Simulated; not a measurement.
# Cu4H4Zn6Gd3, PBE: a self-consistent calculation at fixed positions

Program: an electronic-structure code (development build), plane waves with its own PAW datasets. The cell is a stack of two films. It was generated, and needn't be a real material.

## Input

Lengths are in Å, energies in eV and positions fractional. Keys for the starting density, mixing and convergence are left out.

```yaml
crystal:
  lattice:
    - [3.189394, 0.110237, 0.022141]
    - [0.948707, 4.85882, 0.04679]
    - [0.120805, 0.138506, 16.724216]
  atoms:
    - { symbol: Cu, position: [0.607432, 0.683829, 0.055639] }
    - { symbol: Cu, position: [0.989508, 0.909247, 0.194341] }
    - { symbol: Cu, position: [0.878241, 0.145325, 0.0365] }
    - { symbol: Cu, position: [0.277273, 0.371117, 0.171567] }
    - { symbol: H, position: [0.740898, 0.392053, 0.105262] }
    - { symbol: H, position: [0.144391, 0.616553, 0.247239] }
    - { symbol: H, position: [0.025762, 0.866114, 0.083868] }
    - { symbol: H, position: [0.414908, 0.082614, 0.225588] }
    - { symbol: Zn, position: [0.457127, 0.786244, 0.484325] }
    - { symbol: Zn, position: [0.444859, 0.276807, 0.718524] }
    - { symbol: Zn, position: [0.458115, 0.765101, 0.95226] }
    - { symbol: Zn, position: [0.602031, 0.764534, 0.335893] }
    - { symbol: Zn, position: [0.587815, 0.275014, 0.565474] }
    - { symbol: Zn, position: [0.610888, 0.78063, 0.801058] }
    - { symbol: Gd, position: [0.010656, 0.282781, 0.410541] }
    - { symbol: Gd, position: [0.019746, 0.768042, 0.643448] }
    - { symbol: Gd, position: [0.035154, 0.278113, 0.871487] }
kpoints:
  mp_grid: { grid: [6, 4, 1], shift: [0.0, 0.0, 0.5] }
magnetization:
  spin_polarized: false
scf:
  occupations: { method: fermi_dirac }
  lower_state_search: "off"
hamiltonian:
  pseudopotentials: { kind: paw }
  xc: pbe
basis:
  ecutwfc: 420
```

## Result

- Free energy: -74450.7198 eV per cell, -4379.4541 eV per atom (its zero depends on the PAW datasets)
- Energy extrapolated to zero smearing: -74449.4989 eV per cell
- Valence electrons: 206
- k-points at the start of the run: 14
- Spin: not polarised

Electrons near each atom are the smooth valence density's integral over a sphere (radii in Å: Cu 1.40, H 0.66, Zn 1.40, Gd 1.40). The spheres may overlap, only waves up to 11 Å⁻¹ are summed, and the values aren't ionic charges.

| Atom | Electrons |
|---|---|
| Cu 1 | 19.34 |
| Cu 2 | 18.57 |
| Cu 3 | 18.67 |
| Cu 4 | 18.57 |
| H 5 | 0.70 |
| H 6 | 0.66 |
| H 7 | 0.70 |
| H 8 | 0.66 |
| Zn 9 | 11.29 |
| Zn 10 | 11.31 |
| Zn 11 | 12.30 |
| Zn 12 | 11.20 |
| Zn 13 | 11.27 |
| Zn 14 | 11.31 |
| Gd 15 | 15.97 |
| Gd 16 | 15.97 |
| Gd 17 | 15.98 |

Long-wave Fourier components of the smooth valence density, as its integral over the cell times exp(-iG·r), in electrons:

| h k l | d, Å | Re | Im |
|---|---|---|---|
| 0 0 1 | 16.721 | 23.5 | -11.1 |
| 0 0 2 | 8.361 | 11.1 | -20.8 |
| 0 0 3 | 5.574 | -6.39 | -14.7 |
| 0 1 0 | 4.823 | 5.14 | 5.72 |
| 0 1 1 | 4.654 | 6.37 | -1.98 |
| 0 1 -1 | 4.614 | 0.34 | 4.58 |
| 0 1 2 | 4.207 | 4.25 | -2.25 |
| 0 0 4 | 4.180 | -7.45 | 9.22 |
| 0 1 -2 | 4.149 | -4.62 | 0.33 |
| 0 1 3 | 3.676 | -2.00 | 23.0 |
| 0 1 -3 | 3.618 | 9.15 | 11.5 |
| 0 0 5 | 3.344 | 28.2 | -14.5 |
| 0 1 4 | 3.184 | 25.0 | 12.3 |
| 0 1 -4 | 3.134 | 3.61 | 11.5 |

This state isn't known to be the ground state.
